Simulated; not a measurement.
# Mo4Al4B4, a composed functional: a self-consistent calculation at fixed positions

Program: an electronic-structure code (development build), plane waves with its own PAW datasets. The cell is a slab in vacuum. It was generated, and needn't be a real material.

## Input

Lengths are in Å, energies in eV and positions fractional. Keys for the starting density, mixing and convergence are left out.

```yaml
crystal:
  lattice:
    - [3.050161, 0.0, 0.0]
    - [-0.038681, 3.207136, 0.0]
    - [0.0, 0.0, 21.001302]
  atoms:
    - { symbol: Mo, position: [0.774994, 0.123993, 0.028773] }
    - { symbol: Mo, position: [0.558011, 0.45735, 0.363042] }
    - { symbol: Mo, position: [0.160557, 0.056096, 0.155569] }
    - { symbol: Mo, position: [0.057236, 0.437053, 0.478593] }
    - { symbol: Al, position: [0.645814, 0.545253, 0.219765] }
    - { symbol: Al, position: [0.500153, 0.92904, 0.553812] }
    - { symbol: Al, position: [0.139322, 0.006707, 0.295466] }
    - { symbol: Al, position: [0.992177, 0.3562, 0.627501] }
    - { symbol: B, position: [0.707726, 0.595273, 0.119149] }
    - { symbol: B, position: [0.529472, 0.967102, 0.448019] }
    - { symbol: B, position: [0.206981, 0.608441, 0.072166] }
    - { symbol: B, position: [0.053086, 0.980734, 0.399531] }
kpoints:
  mp_grid: { grid: [6, 6, 1], shift: [0.5, 0.0, 0.0] }
magnetization:
  spin_polarized: false
scf:
  occupations: { method: fermi_dirac }
  lower_state_search: "off"
hamiltonian:
  pseudopotentials: { kind: paw }
  xc: { exchange: r2scan, correlation: pbesol }
basis:
  ecutwfc: 500
```

## Result

- Free energy: -22697.1505 eV per cell, -1891.4292 eV per atom (its zero depends on the PAW datasets)
- Energy extrapolated to zero smearing: -22697.0665 eV per cell
- Valence electrons: 80
- k-points at the start of the run: 18
- Spin: not polarised

Electrons near each atom are the smooth valence density's integral over a sphere (radii in Å: Mo 1.40, Al 1.40, B 1.15). The spheres may overlap, only waves up to 11 Å⁻¹ are summed, and the values aren't ionic charges.

| Atom | Electrons |
|---|---|
| Mo 1 | 12.55 |
| Mo 2 | 13.12 |
| Mo 3 | 13.12 |
| Mo 4 | 13.13 |
| Al 5 | 2.72 |
| Al 6 | 2.47 |
| Al 7 | 2.69 |
| Al 8 | 1.96 |
| B 9 | 3.35 |
| B 10 | 3.39 |
| B 11 | 3.22 |
| B 12 | 3.41 |

Long-wave Fourier components of the smooth valence density, as the integral over the cell of the density times exp(-iG·r), in electrons:

| h k l | d, Å | Re | Im |
|---|---|---|---|
| 0 0 1 | 21.001 | -6.78 | -34.8 |
| 0 0 2 | 10.501 | 20.5 | -4.81 |
| 0 0 3 | 7.000 | -3.21 | -22.8 |
| 0 0 4 | 5.250 | -4.25 | 1.70 |
| 0 0 5 | 4.200 | 4.04 | 1.92 |
| 0 0 6 | 3.500 | 17.9 | -4.38 |
| 0 1 0 | 3.207 | -1.29 | -11.7 |
| 0 1 1 | 3.170 | 13.4 | -1.84 |
| 0 1 -1 | 3.170 | 21.3 | -0.83 |
| 0 1 2 | 3.067 | -2.99 | -19.5 |
| 0 1 -2 | 3.067 | -1.77 | 7.87 |
| 1 0 0 | 3.050 | 5.31 | 0.69 |
| 1 0 1 | 3.018 | -0.77 | 5.42 |
| 1 0 -1 | 3.018 | 3.61 | 3.98 |

This state isn't known to be the ground state.
